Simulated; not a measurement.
# N4Be4Ca2, PBEsol: a self-consistent calculation at fixed positions

Program: an electronic-structure code (development build), plane waves with its own PAW datasets. The cell is a known structure type with other elements put in, at an estimated volume, with no exact symmetry. It was generated, and needn't be a real material.

## Input

Lengths are in Å, energies in eV and positions fractional. Keys for the starting density, mixing and convergence are left out.

```yaml
crystal:
  lattice:
    - [-2.86550881, 2.79210393, 3.44934803]
    - [2.84379095, -2.79266654, 3.43224661]
    - [2.87216572, 2.79932345, -3.44980314]
  atoms:
    - { symbol: "N", position: [0.32336, 0.851486, 0.170474] }
    - { symbol: "N", position: [0.836624, 0.68458, 0.49569] }
    - { symbol: "N", position: [0.624303, 0.130205, 0.798423] }
    - { symbol: "N", position: [0.163443, 0.328053, 0.499281] }
    - { symbol: Be, position: [0.923661, 0.393038, 0.286577] }
    - { symbol: Be, position: [0.387932, 0.152126, 0.512722] }
    - { symbol: Be, position: [0.148191, 0.630366, 0.73912] }
    - { symbol: Be, position: [0.615049, 0.885913, 0.516839] }
    - { symbol: Ca, position: [0.274557, 0.221242, 0.003921] }
    - { symbol: Ca, position: [0.752529, 0.723379, 0.997847] }
kpoints:
  mp_grid: { grid: [4, 4, 5], shift: [0.5, 0.5, 0.5] }
magnetization:
  spin_polarized: false
scf:
  occupations: { method: fermi_dirac, width: 0.047 }
  lower_state_search: "off"
hamiltonian:
  pseudopotentials: { kind: paw }
  xc: pbesol
basis:
  ecutwfc: 420
```

## Result

- Free energy: -5472.5693 eV per cell, -547.2569 eV per atom (its zero depends on the PAW datasets)
- Energy extrapolated to zero smearing: -5472.5693 eV per cell
- Valence electrons: 48
- k-points at the start of the run: 40
- Spin: not polarised

Electrons near each atom are the smooth valence density's integral over a sphere (radii in Å: N 1.02, Be 1.31, Ca 1.40). The spheres may overlap, only waves up to 11 Å⁻¹ are summed, and the values aren't ionic charges.

| Atom | Electrons |
|---|---|
| N 1 | 4.96 |
| N 2 | 4.94 |
| N 3 | 5.07 |
| N 4 | 5.15 |
| Be 5 | 3.64 |
| Be 6 | 4.21 |
| Be 7 | 3.54 |
| Be 8 | 4.03 |
| Ca 9 | 8.56 |
| Ca 10 | 8.53 |

Long-wave Fourier components of the smooth valence density, as the integral over the cell of the density times exp(-iG·r), in electrons:

| h k l | d, Å | Re | Im |
|---|---|---|---|
| 1 0 -1 | 4.410 | -0.80 | 0.79 |
| 0 1 0 | 4.383 | 1.81 | 0.44 |
| 0 1 -1 | 4.340 | 0.33 | 0.07 |
| 1 0 0 | 4.339 | -1.57 | -1.11 |
| 0 0 1 | 4.002 | 6.48 | 0.32 |
| 1 -1 0 | 3.992 | 7.58 | -4.00 |
| 1 1 -1 | 3.441 | 6.06 | -1.03 |
| 1 -1 -1 | 2.858 | 4.79 | -2.83 |
| 1 -1 1 | 2.796 | 3.79 | -3.73 |
| 1 1 -2 | 2.615 | -13.7 | -0.53 |
| 2 0 -1 | 2.612 | -13.7 | 0.43 |
| 1 1 0 | 2.603 | -15.4 | -0.12 |
| 0 2 -1 | 2.601 | -12.1 | -3.91 |
| 1 0 -2 | 2.393 | 7.57 | -0.46 |

This state isn't known to be the ground state.
